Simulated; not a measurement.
# NSCH5, r2SCAN: a self-consistent calculation at fixed positions

Program: an electronic-structure code (development build), plane waves with its own PAW datasets. The system is an isolated atom, molecule or cluster in a periodic box.

## Input

Lengths are in Å, energies in eV and positions fractional. Keys for the starting density, mixing and convergence are left out.

```yaml
crystal:
  lattice:
    - [11.771722, 0.0, 0.0]
    - [0.0, 11.116641, 0.0]
    - [0.0, 0.0, 11.314003]
  atoms:
    - { symbol: "N", position: [0.565627697, 0.485143753, 0.387667196] }
    - { symbol: S, position: [0.438320185, 0.563929326, 0.413891931] }
    - { symbol: C, position: [0.453806818, 0.564779394, 0.581293336] }
    - { symbol: H, position: [0.551757238, 0.394549719, 0.406370986] }
    - { symbol: H, position: [0.627406441, 0.520995873, 0.441956657] }
    - { symbol: H, position: [0.455555046, 0.464575621, 0.607471686] }
    - { symbol: H, position: [0.372593559, 0.591047807, 0.612332804] }
    - { symbol: H, position: [0.523260548, 0.605450281, 0.60518445] }
kpoints:
  mp_grid: { grid: [1, 1, 1], shift: [0.0, 0.0, 0.0] }
magnetization:
  spin_polarized: false
scf:
  occupations: { method: fixed }
  lower_state_search: "off"
hamiltonian:
  pseudopotentials: { kind: paw }
  xc: r2scan
basis:
  ecutwfc: 500
```

## Result

- Free energy: -1621.9248 eV per cell, -202.7406 eV per atom (its zero depends on the PAW datasets)
- Valence electrons: 20
- k-points at the start of the run: 1
- Spin: not polarised

Electrons near each atom are the smooth valence density's integral over a sphere (radii in Å: N 1.02, S 1.32, C 1.06, H 0.66). The spheres may overlap, only waves up to 11 Å⁻¹ are summed, and the values aren't ionic charges.

| Atom | Electrons |
|---|---|
| N 1 | 5.31 |
| S 2 | 5.62 |
| C 3 | 4.53 |
| H 4 | 0.92 |
| H 5 | 0.94 |
| H 6 | 0.81 |
| H 7 | 0.91 |
| H 8 | 1.04 |

Long-wave Fourier components of the smooth valence density, as its integral over the cell times exp(-iG·r), in electrons:

| h k l | d, Å | Re | Im |
|---|---|---|---|
| 1 0 0 | 11.772 | -17.6 | -1.17 |
| 0 0 1 | 11.314 | -15.8 | -3.44 |
| 0 1 0 | 11.117 | -17.8 | 3.76 |
| 1 0 1 | 8.157 | 15.5 | 3.97 |
| 1 0 -1 | 8.157 | 12.2 | -1.87 |
| 1 1 0 | 8.082 | 17.4 | -2.50 |
| 1 -1 0 | 8.082 | 14.0 | 4.08 |
| 0 1 1 | 7.929 | 13.3 | 0.19 |
| 0 1 -1 | 7.929 | 14.7 | -6.34 |
| 1 1 1 | 6.577 | -14.6 | -1.03 |
| 1 1 -1 | 6.577 | -12.7 | 4.94 |
| 1 -1 1 | 6.577 | -13.2 | -6.00 |
| 1 -1 -1 | 6.577 | -8.82 | -0.89 |
| 2 0 0 | 5.886 | 11.7 | 1.71 |

This state isn't known to be the ground state.
